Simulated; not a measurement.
# La2Rh2O2Ge2, r2SCAN with spin-orbit coupling: a self-consistent calculation at fixed positions

Program: an electronic-structure code (development build), plane waves with its own PAW datasets. The cell is a known structure type with other elements put in, at an estimated volume. It was generated, and needn't be a real material.

## Input

Lengths are in Å, energies in eV and positions fractional. Keys for the starting density, mixing and convergence are left out.

```yaml
crystal:
  lattice:
    - [4.10756, 0.0, 0.0]
    - [0.0, 4.10756, 0.0]
    - [0.0, 0.0, 8.223039]
  atoms:
    - { symbol: La, position: [0.25, 0.25, 0.1531] }
    - { symbol: La, position: [0.75, 0.75, 0.8469] }
    - { symbol: Rh, position: [0.75, 0.25, 0.5], spin: 1, spin_axis: [0.0, 0.0, 1.0] }
    - { symbol: Rh, position: [0.25, 0.75, 0.5], spin: 1, spin_axis: [0.0, 0.0, 1.0] }
    - { symbol: O, position: [0.75, 0.25, 0.0] }
    - { symbol: O, position: [0.25, 0.75, 0.0] }
    - { symbol: Ge, position: [0.25, 0.25, 0.626] }
    - { symbol: Ge, position: [0.75, 0.75, 0.374] }
kpoints:
  mp_grid: { grid: [5, 5, 3], shift: [0.0, 0.0, 0.5] }
magnetization:
  noncollinear: true
  spin_orbit: true
scf:
  occupations: { method: fermi_dirac }
hamiltonian:
  pseudopotentials: { kind: paw_fr }
  xc: r2scan
basis:
  ecutwfc: 500
```

## Result

- Free energy: -35065.9681 eV per cell, -4383.2460 eV per atom (its zero depends on the PAW datasets)
- Energy extrapolated to zero smearing: -35065.9263 eV per cell
- Valence electrons: 96
- k-points at the start of the run: 12
- Spin: spinor wavefunctions, with every site's spin moment under 0.01 μB

Electrons near each atom are the smooth valence density's integral over a sphere (radii in Å: La 1.40, Rh 1.40, O 0.95, Ge 1.40). The spheres may overlap, only waves up to 11 Å⁻¹ are summed, and the values aren't ionic charges.

| Atom | Electrons |
|---|---|
| La 1 | 8.21 |
| La 2 | 8.21 |
| Rh 3 | 16.71 |
| Rh 4 | 16.71 |
| O 5 | 5.73 |
| O 6 | 5.73 |
| Ge 7 | 13.73 |
| Ge 8 | 13.73 |

Long-wave Fourier components of the smooth valence density, as its integral over the cell times exp(-iG·r), in electrons:

| h k l | d, Å | Re | Im |
|---|---|---|---|
| 0 0 1 | 8.223 | -27.9 | 0.00 |
| 0 0 2 | 4.112 | 32.3 | 0.00 |
| 0 1 1 | 3.675 | 6.49 | 0.00 |
| 0 1 -1 | 3.675 | -6.49 | 0.00 |
| 1 0 1 | 3.675 | 6.49 | 0.00 |
| 1 0 -1 | 3.675 | -6.49 | 0.00 |
| 0 1 2 | 2.906 | -26.2 | 0.00 |
| 0 1 -2 | 2.906 | 26.2 | 0.00 |
| 1 0 2 | 2.906 | -26.2 | 0.00 |
| 1 0 -2 | 2.906 | 26.2 | 0.00 |
| 1 1 0 | 2.905 | 3.28 | 0.00 |
| 1 -1 0 | 2.905 | -3.28 | 0.00 |
| 0 0 3 | 2.741 | -4.34 | 0.00 |
| 1 1 1 | 2.739 | -2.23 | 0.00 |

This state isn't known to be the ground state.
